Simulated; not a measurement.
# S2Bi2F2Ca2, r2SCAN: a self-consistent calculation at fixed positions

Program: an electronic-structure code (development build), plane waves with its own PAW datasets. The cell is a known structure type with other elements put in, at an estimated volume. It was generated, and needn't be a real material.

## Input

Lengths are in Å, energies in eV and positions fractional. Keys for the starting density, mixing and convergence are left out.

```yaml
crystal:
  lattice:
    - [2.867831, 2.867831, 0.0]
    - [2.867831, -2.867831, 0.0]
    - [0.0, 0.0, -14.54247]
  atoms:
    - { symbol: S, position: [0.25, 0.25, 0.0] }
    - { symbol: S, position: [0.75, 0.75, 0.0] }
    - { symbol: Bi, position: [0.25, 0.75, 0.9051] }
    - { symbol: Bi, position: [0.75, 0.25, 0.0949] }
    - { symbol: F, position: [0.25, 0.25, 0.5] }
    - { symbol: F, position: [0.75, 0.75, 0.5] }
    - { symbol: Ca, position: [0.25, 0.75, 0.5994] }
    - { symbol: Ca, position: [0.75, 0.25, 0.4006] }
kpoints:
  mp_grid: { grid: [5, 5, 2], shift: [0.5, 0.5, 0.5] }
magnetization:
  spin_polarized: false
scf:
  occupations: { method: fermi_dirac }
  lower_state_search: "off"
hamiltonian:
  pseudopotentials: { kind: paw }
  xc: r2scan
basis:
  ecutwfc: 500
```

## Result

- Free energy: -31897.1947 eV per cell, -3987.1493 eV per atom (its zero depends on the PAW datasets)
- Energy extrapolated to zero smearing: -31897.1066 eV per cell
- Valence electrons: 76
- k-points at the start of the run: 6
- Spin: not polarised

Electrons near each atom are the smooth valence density's integral over a sphere (radii in Å: S 1.32, Bi 1.40, F 0.96, Ca 1.40). The spheres may overlap, only waves up to 11 Å⁻¹ are summed, and the values aren't ionic charges.

| Atom | Electrons |
|---|---|
| S 1 | 5.86 |
| S 2 | 5.86 |
| Bi 3 | 13.05 |
| Bi 4 | 13.05 |
| F 5 | 6.72 |
| F 6 | 6.72 |
| Ca 7 | 8.24 |
| Ca 8 | 8.24 |

Long-wave Fourier components of the smooth valence density, as its integral over the cell times exp(-iG·r), in electrons:

| h k l | d, Å | Re | Im |
|---|---|---|---|
| 0 0 1 | 14.543 | 6.12 | 0.00 |
| 0 0 2 | 7.271 | 39.0 | 0.00 |
| 0 0 3 | 4.848 | -4.59 | 0.00 |
| 0 1 1 | 3.907 | -18.7 | 0.00 |
| 0 1 -1 | 3.907 | 18.7 | 0.00 |
| 1 0 1 | 3.907 | 18.7 | 0.00 |
| 1 0 -1 | 3.907 | -18.7 | 0.00 |
| 0 0 4 | 3.636 | -4.59 | 0.00 |
| 0 1 2 | 3.542 | -5.32 | 0.00 |
| 0 1 -2 | 3.542 | 5.32 | 0.00 |
| 1 0 2 | 3.542 | 5.32 | 0.00 |
| 1 0 -2 | 3.542 | -5.32 | 0.00 |
| 0 1 3 | 3.111 | -27.0 | 0.00 |
| 0 1 -3 | 3.111 | 27.0 | 0.00 |

This state isn't known to be the ground state.
